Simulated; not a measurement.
# Tm3GeAs, r2SCAN: a self-consistent calculation at fixed positions

Program: an electronic-structure code (development build), plane waves with its own PAW datasets. The cell is disordered. It was generated, and needn't be a real material.

## Input

Lengths are in Å, energies in eV and positions fractional. Keys for the starting density, mixing and convergence are left out.

```yaml
crystal:
  lattice:
    - [5.66745, 0.133058, -0.256507]
    - [-0.970492, 5.256888, 0.126824]
    - [-0.61517, -0.425122, 4.225901]
  atoms:
    - { symbol: Tm, position: [0.073746, 0.353827, 0.377852] }
    - { symbol: Tm, position: [0.903709, 0.747938, 0.854273] }
    - { symbol: Tm, position: [0.365554, 0.901738, 0.507323] }
    - { symbol: Ge, position: [0.589986, 0.514414, 0.275931] }
    - { symbol: As, position: [0.635196, 0.096489, 0.08094] }
kpoints:
  mp_grid: { grid: [4, 4, 4], shift: [0.5, 0.5, 0.0] }
magnetization:
  spin_polarized: false
scf:
  occupations: { method: fermi_dirac, width: 0.0866 }
  lower_state_search: standard
hamiltonian:
  pseudopotentials: { kind: paw }
  xc: r2scan
basis:
  ecutwfc: 500
```

## Result

- Free energy: -47934.4130 eV per cell, -9586.8826 eV per atom (its zero depends on the PAW datasets)
- Energy extrapolated to zero smearing: -47934.0753 eV per cell
- Valence electrons: 98
- k-points at the start of the run: 32
- Spin: not polarised

Electrons near each atom are the smooth valence density's integral over a sphere (radii in Å: Tm 1.40, Ge 1.40, As 1.40). The spheres may overlap, only waves up to 11 Å⁻¹ are summed, and the values aren't ionic charges.

| Atom | Electrons |
|---|---|
| Tm 1 | 21.02 |
| Tm 2 | 20.94 |
| Tm 3 | 21.06 |
| Ge 4 | 13.06 |
| As 5 | 14.34 |

Long-wave Fourier components of the smooth valence density, as its integral over the cell times exp(-iG·r), in electrons:

| h k l | d, Å | Re | Im |
|---|---|---|---|
| 1 0 0 | 5.489 | 1.97 | 3.98 |
| 0 1 0 | 5.262 | 2.39 | 9.30 |
| 0 0 1 | 4.200 | -11.8 | -14.6 |
| 1 -1 0 | 4.173 | -12.7 | -3.60 |
| 1 0 -1 | 3.714 | 6.81 | 18.8 |
| 1 1 0 | 3.509 | -20.0 | -5.93 |
| 0 1 -1 | 3.420 | 28.3 | -8.95 |
| 0 1 1 | 3.160 | -21.3 | 17.3 |
| 1 -1 -1 | 3.100 | -5.39 | -17.6 |
| 1 0 1 | 3.053 | 1.01 | 39.7 |
| 1 1 -1 | 2.972 | 19.2 | 42.5 |
| 1 -1 1 | 2.837 | 30.2 | -7.80 |
| 2 0 0 | 2.744 | 15.2 | -0.60 |
| 0 2 0 | 2.631 | -1.44 | 17.0 |

This state isn't known to be the ground state.
